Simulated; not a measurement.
# F6OSn, PBE: a self-consistent calculation at fixed positions

Program: an electronic-structure code (development build), plane waves with its own PAW datasets. The cell is a known structure type with other elements put in, at an estimated volume. It was generated, and needn't be a real material.

## Input

Lengths are in Å, energies in eV and positions fractional. Keys for the starting density, mixing and convergence are left out.

```yaml
crystal:
  lattice:
    - [5.022534, 0.0, 0.0]
    - [-2.440861, 4.443572, 0.0]
    - [0.066411, -2.650004, 4.745406]
  atoms:
    - { symbol: F, position: [0.2508, 0.8537, 0.7367] }
    - { symbol: F, position: [0.7492, 0.1463, 0.2633] }
    - { symbol: F, position: [0.5758, 0.4399, 0.7232] }
    - { symbol: F, position: [0.4242, 0.5601, 0.2768] }
    - { symbol: F, position: [0.8644, 0.1243, 0.7376] }
    - { symbol: F, position: [0.1356, 0.8757, 0.2624] }
    - { symbol: O, position: [0.0, 0.0, 0.0] }
    - { symbol: Sn, position: [0.5, 0.0, 0.5] }
kpoints:
  mp_grid: { grid: [4, 5, 4], shift: [0.5, 0.0, 0.5] }
magnetization:
  spin_polarized: false
scf:
  occupations: { method: fermi_dirac }
  lower_state_search: "off"
hamiltonian:
  pseudopotentials: { kind: paw }
  xc: pbe
basis:
  ecutwfc: 420
```

## Result

- Free energy: -11430.1898 eV per cell, -1428.7737 eV per atom (its zero depends on the PAW datasets)
- Energy extrapolated to zero smearing: -11430.0785 eV per cell
- Valence electrons: 62
- k-points at the start of the run: 40
- Spin: not polarised

Electrons near each atom are the smooth valence density's integral over a sphere (radii in Å: F 0.96, O 0.95, Sn 1.40). The spheres may overlap, only waves up to 11 Å⁻¹ are summed, and the values aren't ionic charges.

| Atom | Electrons |
|---|---|
| F 1 | 6.64 |
| F 2 | 6.64 |
| F 3 | 6.70 |
| F 4 | 6.70 |
| F 5 | 6.64 |
| F 6 | 6.64 |
| O 7 | 4.93 |
| Sn 8 | 13.64 |

Long-wave Fourier components of the smooth valence density, as its integral over the cell times exp(-iG·r), in electrons:

| h k l | d, Å | Re | Im |
|---|---|---|---|
| 0 0 1 | 4.745 | -9.66 | 0.00 |
| 1 0 0 | 4.264 | -8.18 | 0.00 |
| 1 -1 0 | 4.168 | -7.50 | 0.00 |
| 0 1 -1 | 4.157 | -7.87 | 0.00 |
| 0 1 0 | 3.880 | 18.6 | 0.00 |
| 1 -1 1 | 3.687 | 17.5 | 0.00 |
| 1 0 -1 | 3.655 | 17.3 | 0.00 |
| 1 0 1 | 2.840 | 10.4 | 0.00 |
| 1 -1 -1 | 2.770 | 7.22 | 0.00 |
| 0 1 -2 | 2.691 | 7.90 | 0.00 |
| 1 1 -1 | 2.563 | 1.33 | 0.00 |
| 1 -2 1 | 2.531 | -5.75 | 0.00 |
| 2 -1 0 | 2.510 | -5.26 | 0.00 |
| 0 1 1 | 2.471 | -0.21 | 0.00 |

This state isn't known to be the ground state.
